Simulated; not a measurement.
# Al2Sc4, a composed functional: a self-consistent calculation at fixed positions

Program: an electronic-structure code (development build), plane waves with its own PAW datasets. The cell is a known structure type with other elements put in, at an estimated volume. It was generated, and needn't be a real material.

## Input

Lengths are in Å, energies in eV and positions fractional. Keys for the starting density, mixing and convergence are left out.

```yaml
crystal:
  lattice:
    - [0.0, 3.885027, 3.885027]
    - [3.885027, 0.0, 3.885027]
    - [3.885027, 3.885027, 0.0]
  atoms:
    - { symbol: Al, position: [0.0, 0.0, 0.0] }
    - { symbol: Al, position: [0.25, 0.25, 0.25] }
    - { symbol: Sc, position: [0.625, 0.625, 0.625] }
    - { symbol: Sc, position: [0.125, 0.625, 0.625] }
    - { symbol: Sc, position: [0.625, 0.625, 0.125] }
    - { symbol: Sc, position: [0.625, 0.125, 0.625] }
kpoints:
  mp_grid: { grid: [2, 2, 2], shift: [0, 0, 0] }
magnetization:
  spin_polarized: false
scf:
  occupations: { method: gaussian, width: 0.0246 }
hamiltonian:
  pseudopotentials: { kind: paw }
  xc:
    exchange: hjs_pbesol
    correlation: pbesol
    exx: { coeff: 0.309, omega: 0.171 }
basis:
  ecutwfc: 420
```

## Result

The hybrid ran on the mesh above. Its free energy and density were then corrected to a 4×4×4 mesh, by adding the change that a PBEsol run showed between the two meshes.

- Free energy: -9539.5154 eV per cell, -1589.9192 eV per atom (its zero depends on the PAW datasets)
- Valence electrons: 50
- k-points at the start of the run: 3
- Spin: not polarised

Electrons near each atom are the smooth valence density's integral over a sphere (radii in Å: Al 1.40, Sc 1.40). The spheres may overlap, only waves up to 11 Å⁻¹ are summed, and the values aren't ionic charges.

| Atom | Electrons |
|---|---|
| Al 1 | 1.90 |
| Al 2 | 1.90 |
| Sc 3 | 9.81 |
| Sc 4 | 9.81 |
| Sc 5 | 9.81 |
| Sc 6 | 9.81 |

Long-wave Fourier components of the smooth valence density, as its integral over the cell times exp(-iG·r), in electrons:

| h k l | d, Å | Re | Im |
|---|---|---|---|
| 1 1 1 | 4.486 | -10.3 | -10.3 |
| 0 0 1 | 4.486 | -10.3 | 10.3 |
| 0 1 0 | 4.486 | -10.3 | 10.3 |
| 1 0 0 | 4.486 | -10.3 | 10.3 |
| 0 1 -1 | 2.747 | 0.76 | 0.00 |
| 1 0 -1 | 2.747 | 0.76 | 0.00 |
| 1 1 2 | 2.747 | 0.76 | 0.00 |
| 1 2 1 | 2.747 | 0.76 | 0.00 |
| 1 -1 0 | 2.747 | 0.76 | 0.00 |
| 2 1 1 | 2.747 | 0.76 | 0.00 |
| 0 2 1 | 2.343 | 6.87 | 6.87 |
| 1 2 2 | 2.343 | 6.87 | -6.87 |
| 2 0 1 | 2.343 | 6.87 | 6.87 |
| 2 1 2 | 2.343 | 6.87 | -6.87 |

This state isn't known to be the ground state.
